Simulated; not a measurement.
# HGeTiSi, PBE with spin-orbit coupling: a self-consistent calculation at fixed positions

Program: an electronic-structure code (development build), plane waves with its own PAW datasets. The cell is a known structure type with other elements put in, then strained and with its atoms displaced. It was generated, and needn't be a real material.

## Input

Lengths are in Å, energies in eV and positions fractional. Keys for the starting density, mixing and convergence are left out.

```yaml
crystal:
  lattice:
    - [1.907082, 3.297203, -0.015846]
    - [-1.895856, 3.290722, -0.009265]
    - [-0.007774, -0.017126, 4.477847]
  atoms:
    - { symbol: H, position: [0.658658, 0.663736, 0.904377] }
    - { symbol: Ge, position: [0.329251, 0.343664, 0.434403] }
    - { symbol: Ti, position: [0.995521, 0.005478, 0.994961] }
    - { symbol: Si, position: [0.656604, 0.665487, 0.554639] }
kpoints:
  mp_grid: { grid: [6, 6, 4], shift: [0.5, 0.5, 0.5] }
magnetization:
  noncollinear: true
  spin_orbit: true
scf:
  occupations: { method: fermi_dirac }
hamiltonian:
  pseudopotentials: { kind: paw_fr }
  xc: pbe
basis:
  ecutwfc: 420
```

## Result

- Free energy: -7444.6127 eV per cell, -1861.1532 eV per atom (its zero depends on the PAW datasets)
- Energy extrapolated to zero smearing: -7444.5353 eV per cell
- Valence electrons: 31
- k-points at the start of the run: 72
- Spin: spinor wavefunctions, with every site's spin moment under 0.01 μB

Electrons near each atom are the smooth valence density's integral over a sphere (radii in Å: H 0.66, Ge 1.40, Ti 1.40, Si 1.40). The spheres may overlap, only waves up to 11 Å⁻¹ are summed, and the values aren't ionic charges.

| Atom | Electrons |
|---|---|
| H 1 | 0.71 |
| Ge 2 | 13.49 |
| Ti 3 | 10.61 |
| Si 4 | 3.95 |

Long-wave Fourier components of the smooth valence density, as its integral over the cell times exp(-iG·r), in electrons:

| h k l | d, Å | Re | Im |
|---|---|---|---|
| 0 0 1 | 4.478 | -2.81 | -3.13 |
| 1 0 0 | 3.298 | 1.77 | -7.02 |
| 1 1 0 | 3.294 | 2.14 | 7.11 |
| 0 1 0 | 3.289 | 1.05 | -6.98 |
| 1 0 -1 | 2.664 | 14.3 | 5.66 |
| 1 1 -1 | 2.663 | 6.74 | -8.83 |
| 0 1 -1 | 2.652 | 14.7 | 4.55 |
| 0 1 1 | 2.650 | 7.69 | 8.38 |
| 1 0 1 | 2.647 | 6.89 | 8.89 |
| 1 1 1 | 2.644 | 14.1 | -5.52 |
| 0 0 2 | 2.239 | 11.3 | 6.47 |
| 2 1 0 | 1.904 | 11.9 | 0.05 |
| 1 -1 0 | 1.901 | 11.9 | 0.93 |
| 1 2 0 | 1.899 | 11.8 | -0.88 |

A later search on this cell and these settings reached a state 13 meV per atom lower, so the state above isn't the ground state.
